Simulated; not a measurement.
# Cu2Ga2S4, r2SCAN: a self-consistent calculation at fixed positions

Program: an electronic-structure code (development build), plane waves with its own PAW datasets. The cell matches entry 9009886 of the Crystallography Open Database, at 1.012 times its volume per atom.

## Input

Lengths are in Å, energies in eV and positions fractional. Keys for the starting density, mixing and convergence are left out.

```yaml
crystal:
  lattice:
    - [-2.68405842, 2.68405842, 5.25742968]
    - [2.68405842, -2.68405842, 5.25742968]
    - [2.68405842, 2.68405842, -5.25742968]
  atoms:
    - { symbol: Cu, position: [0.0, 0.0, 0.0], spin: 0.0 }
    - { symbol: Cu, position: [0.75, 0.25, 0.5], spin: -1.05 }
    - { symbol: Ga, position: [0.5, 0.5, 0.0] }
    - { symbol: Ga, position: [0.25, 0.75, 0.5] }
    - { symbol: S, position: [0.375, 0.37885, 0.50385] }
    - { symbol: S, position: [0.62115, 0.125, 0.99615] }
    - { symbol: S, position: [0.875, 0.87115, 0.49615] }
    - { symbol: S, position: [0.12885, 0.625, 0.00385] }
kpoints:
  mp_grid: { grid: [4, 4, 5], shift: [0.5, 0.5, 0.5] }
magnetization:
  spin_polarized: true
scf:
  occupations: { method: fermi_dirac }
  lower_state_search: "off"
hamiltonian:
  pseudopotentials: { kind: paw }
  xc: r2scan
total_charge: 2
basis:
  ecutwfc: 500
```

## Result

- Free energy: -24486.2623 eV per cell, -3060.7828 eV per atom (its zero depends on the PAW datasets)
- Valence electrons: 86
- Spin: collinear
- Total spin moment of the cell: about -0.9 μB

Electrons near each atom are the smooth valence density's integral over a sphere (radii in Å: Cu 1.40, Ga 1.40, S 1.32). The spheres may overlap, only waves up to 11 Å⁻¹ are summed, and the values aren't ionic charges. The spin moments are the program's own, from other spheres that don't overlap.

| Atom | Electrons | Spin moment, μB |
|---|---|---|
| Cu 1 | 18.50 | -0.23 |
| Cu 2 | 18.50 | -0.23 |
| Ga 3 | 12.17 | 0.00 |
| Ga 4 | 12.17 | 0.00 |
| S 5 | 5.30 | -0.07 |
| S 6 | 5.30 | -0.07 |
| S 7 | 5.30 | -0.07 |
| S 8 | 5.30 | -0.07 |

Long-wave Fourier components of the smooth valence density, as its integral over the cell times exp(-iG·r), in electrons:

| h k l | d, Å | Re | Im |
|---|---|---|---|
| 0 1 0 | 4.781 | 5.81 | -5.81 |
| 0 1 -1 | 4.781 | 5.81 | 5.81 |
| 1 0 0 | 4.781 | 5.81 | 5.81 |
| 1 0 -1 | 4.781 | 5.81 | -5.81 |
| 0 2 -1 | 3.078 | 47.5 | -10.8 |
| 1 1 0 | 3.078 | 47.5 | 10.8 |
| 1 1 -2 | 3.078 | 47.5 | 10.8 |
| 2 0 -1 | 3.078 | 47.5 | -10.8 |
| 2 1 -2 | 2.935 | 5.55 | 5.56 |
| 1 2 -2 | 2.935 | 5.56 | -5.55 |
| 1 2 -1 | 2.935 | 5.56 | 5.56 |
| 2 1 -1 | 2.935 | 5.56 | -5.56 |
| 1 -1 1 | 2.684 | 36.2 | 0.00 |
| 1 -1 -1 | 2.684 | 36.2 | 0.00 |

This state isn't known to be the ground state.
